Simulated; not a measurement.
# In2RbBi4, a composed functional: a self-consistent calculation at fixed positions

Program: an electronic-structure code (development build), plane waves with its own PAW datasets. The cell is a known structure type with other elements put in, at an estimated volume. It was generated, and needn't be a real material.

## Input

Lengths are in Å, energies in eV and positions fractional. Keys for the starting density, mixing and convergence are left out.

```yaml
crystal:
  lattice:
    - [0.0, 6.456924, 0.0]
    - [6.456924, 0.0, 0.0]
    - [3.228462, 3.228462, -6.454814]
  atoms:
    - { symbol: In, position: [0.5, 0.5, 0.0] }
    - { symbol: In, position: [0.75, 0.25, 0.5] }
    - { symbol: Rb, position: [0.0, 0.0, 0.0] }
    - { symbol: Bi, position: [0.375, 0.375, 0.75] }
    - { symbol: Bi, position: [0.625, 0.125, 0.25] }
    - { symbol: Bi, position: [0.875, 0.875, 0.75] }
    - { symbol: Bi, position: [0.125, 0.625, 0.25] }
kpoints:
  mp_grid: { grid: [2, 2, 2], shift: [0, 0, 0] }
magnetization:
  spin_polarized: false
scf:
  occupations: { method: gaussian, width: 0.0258 }
hamiltonian:
  pseudopotentials: { kind: paw }
  xc: { preset: r2scan0, exx: 0.378 }
basis:
  ecutwfc: 500
```

## Result

The hybrid ran on the mesh above. Its free energy and density were then corrected to a 3×3×3 mesh, by adding the change that an r2SCAN run showed between the two meshes.

- Free energy: -64123.0211 eV per cell, -9160.4316 eV per atom (its zero depends on the PAW datasets)
- Valence electrons: 95
- k-points at the start of the run: 4
- Spin: not polarised

Electrons near each atom are the smooth valence density's integral over a sphere (radii in Å: In 1.40, Rb 1.40, Bi 1.40). The spheres may overlap, only waves up to 11 Å⁻¹ are summed, and the values aren't ionic charges.

| Atom | Electrons |
|---|---|
| In 1 | 11.57 |
| In 2 | 11.56 |
| Rb 3 | 7.74 |
| Bi 4 | 12.91 |
| Bi 5 | 12.91 |
| Bi 6 | 12.91 |
| Bi 7 | 12.91 |

Long-wave Fourier components of the smooth valence density, as its integral over the cell times exp(-iG·r), in electrons:

| h k l | d, Å | Re | Im |
|---|---|---|---|
| 0 0 1 | 6.455 | 7.20 | 0.00 |
| 0 1 0 | 5.775 | -4.04 | -10.9 |
| 0 1 1 | 5.775 | -4.04 | 10.9 |
| 1 0 0 | 5.775 | -4.04 | 10.9 |
| 1 0 1 | 5.775 | -4.04 | -10.9 |
| 1 1 1 | 4.566 | 6.00 | 0.00 |
| 1 -1 0 | 4.566 | 6.00 | 0.00 |
| 1 1 0 | 3.728 | 23.0 | 38.6 |
| 1 1 2 | 3.728 | 23.0 | -38.6 |
| 1 -1 1 | 3.728 | 23.0 | 38.6 |
| 1 -1 -1 | 3.728 | 23.0 | -38.6 |
| 0 1 2 | 3.581 | -3.74 | -8.69 |
| 0 1 -1 | 3.581 | -3.74 | 8.69 |
| 1 0 2 | 3.581 | -3.74 | 8.69 |

This state isn't known to be the ground state.
